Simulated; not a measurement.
# Pd3Cd3Pr3, RPBE: a self-consistent calculation at fixed positions

Program: an electronic-structure code (development build), plane waves with its own PAW datasets. The cell is strained, with displaced atoms. It was generated, and needn't be a real material.

## Input

Lengths are in Å, energies in eV and positions fractional. Keys for the starting density, mixing and convergence are left out.

```yaml
crystal:
  lattice:
    - [7.739972, -0.007095, -0.002458]
    - [-3.87613, 6.711402, 0.000629]
    - [-0.001293, -0.000364, 4.076773]
  atoms:
    - { symbol: Pd, position: [0.338738, 0.680625, 0.934415] }
    - { symbol: Pd, position: [0.659173, 0.334542, 0.972571] }
    - { symbol: Cd, position: [0.241382, 0.956794, 0.0355] }
    - { symbol: Cd, position: [0.758063, 0.747676, 0.992953] }
    - { symbol: Cd, position: [0.990369, 0.234973, 0.970558] }
    - { symbol: Pd, position: [0.020988, 0.001308, 0.503326] }
    - { symbol: Pr, position: [0.597672, 0.996451, 0.504191] }
    - { symbol: Pr, position: [0.413571, 0.409721, 0.53966] }
    - { symbol: Pr, position: [0.016371, 0.608755, 0.485516] }
kpoints:
  mp_grid: { grid: [3, 3, 5], shift: [0.0, 0.0, 0.5] }
magnetization:
  spin_polarized: false
scf:
  occupations: { method: fermi_dirac }
  lower_state_search: "off"
hamiltonian:
  pseudopotentials: { kind: paw }
  xc: rpbe
basis:
  ecutwfc: 420
```

## Result

- Free energy: -66566.7089 eV per cell, -7396.3010 eV per atom (its zero depends on the PAW datasets)
- Energy extrapolated to zero smearing: -66565.9905 eV per cell
- Valence electrons: 153
- k-points at the start of the run: 23
- Spin: not polarised

Electrons near each atom are the smooth valence density's integral over a sphere (radii in Å: Pd 1.40, Cd 1.40, Pr 1.40). The spheres may overlap, only waves up to 11 Å⁻¹ are summed, and the values aren't ionic charges.

| Atom | Electrons |
|---|---|
| Pd 1 | 17.36 |
| Pd 2 | 17.26 |
| Cd 3 | 18.92 |
| Cd 4 | 18.83 |
| Cd 5 | 18.80 |
| Pd 6 | 17.32 |
| Pr 7 | 10.41 |
| Pr 8 | 10.41 |
| Pr 9 | 10.43 |

Long-wave Fourier components of the smooth valence density, as its integral over the cell times exp(-iG·r), in electrons:

| h k l | d, Å | Re | Im |
|---|---|---|---|
| 1 -1 0 | 6.710 | 7.98 | -3.48 |
| 0 1 0 | 6.708 | 13.6 | 6.84 |
| 1 0 0 | 6.699 | 11.6 | -1.63 |
| 0 0 1 | 4.077 | 36.3 | 10.0 |
| 1 -2 0 | 3.875 | 7.13 | -10.0 |
| 2 -1 0 | 3.870 | 16.0 | 17.4 |
| 1 1 0 | 3.869 | 24.7 | -16.3 |
| 1 -1 -1 | 3.485 | 0.03 | -0.41 |
| 0 1 -1 | 3.484 | -6.95 | 9.86 |
| 1 0 -1 | 3.484 | -4.87 | 7.16 |
| 0 1 1 | 3.483 | -4.13 | -3.61 |
| 1 -1 1 | 3.483 | -17.2 | -0.63 |
| 1 0 1 | 3.482 | -6.50 | 0.50 |
| 2 -2 0 | 3.355 | -2.60 | 0.14 |

This state isn't known to be the ground state.
